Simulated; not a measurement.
# TiTl2Cl6, PBE: a self-consistent calculation at fixed positions

Program: an electronic-structure code (development build), plane waves with its own PAW datasets. The cell is a known structure type with other elements put in, at an estimated volume. It was generated, and needn't be a real material.

## Input

Lengths are in Å, energies in eV and positions fractional. Keys for the starting density, mixing and convergence are left out.

```yaml
crystal:
  lattice:
    - [0.0, 4.96125302, 4.96125302]
    - [4.96125302, 0.0, 4.96125302]
    - [4.96125302, 4.96125302, 0.0]
  atoms:
    - { symbol: Ti, position: [0.0, 0.0, 0.0] }
    - { symbol: Tl, position: [0.25, 0.25, 0.25] }
    - { symbol: Tl, position: [0.75, 0.75, 0.75] }
    - { symbol: Cl, position: [0.765, 0.235, 0.235] }
    - { symbol: Cl, position: [0.235, 0.765, 0.235] }
    - { symbol: Cl, position: [0.235, 0.765, 0.765] }
    - { symbol: Cl, position: [0.765, 0.235, 0.765] }
    - { symbol: Cl, position: [0.235, 0.235, 0.765] }
    - { symbol: Cl, position: [0.765, 0.765, 0.235] }
kpoints:
  mp_grid: { grid: [3, 3, 3], shift: [0.0, 0.0, 0.0] }
magnetization:
  spin_polarized: false
scf:
  occupations: { method: fermi_dirac }
hamiltonian:
  pseudopotentials: { kind: paw }
  xc: pbe
basis:
  ecutwfc: 420
```

## Result

- Free energy: -31877.2830 eV per cell, -3541.9203 eV per atom (its zero depends on the PAW datasets)
- Energy extrapolated to zero smearing: -31877.2829 eV per cell
- Valence electrons: 80
- k-points at the start of the run: 4
- Spin: not polarised

Electrons near each atom are the smooth valence density's integral over a sphere (radii in Å: Ti 1.40, Tl 1.40, Cl 1.28). The spheres may overlap, only waves up to 11 Å⁻¹ are summed, and the values aren't ionic charges.

| Atom | Electrons |
|---|---|
| Ti 1 | 11.14 |
| Tl 2 | 11.07 |
| Tl 3 | 11.07 |
| Cl 4 | 6.22 |
| Cl 5 | 6.22 |
| Cl 6 | 6.22 |
| Cl 7 | 6.22 |
| Cl 8 | 6.22 |
| Cl 9 | 6.22 |

Long-wave Fourier components of the smooth valence density, as its integral over the cell times exp(-iG·r), in electrons:

| h k l | d, Å | Re | Im |
|---|---|---|---|
| 0 0 1 | 5.729 | 13.3 | 0.00 |
| 0 1 0 | 5.729 | 13.3 | 0.00 |
| 1 0 0 | 5.729 | 13.3 | 0.00 |
| 1 1 1 | 5.729 | 13.3 | 0.00 |
| 0 1 1 | 4.961 | 0.87 | 0.00 |
| 1 0 1 | 4.961 | 0.87 | 0.00 |
| 1 1 0 | 4.961 | 0.87 | 0.00 |
| 0 1 -1 | 3.508 | 15.7 | 0.00 |
| 1 0 -1 | 3.508 | 15.7 | 0.00 |
| 1 1 2 | 3.508 | 15.7 | 0.00 |
| 1 2 1 | 3.508 | 15.7 | 0.00 |
| 1 -1 0 | 3.508 | 15.7 | 0.00 |
| 2 1 1 | 3.508 | 15.7 | 0.00 |
| 0 1 2 | 2.992 | 6.45 | 0.00 |

This state isn't known to be the ground state.
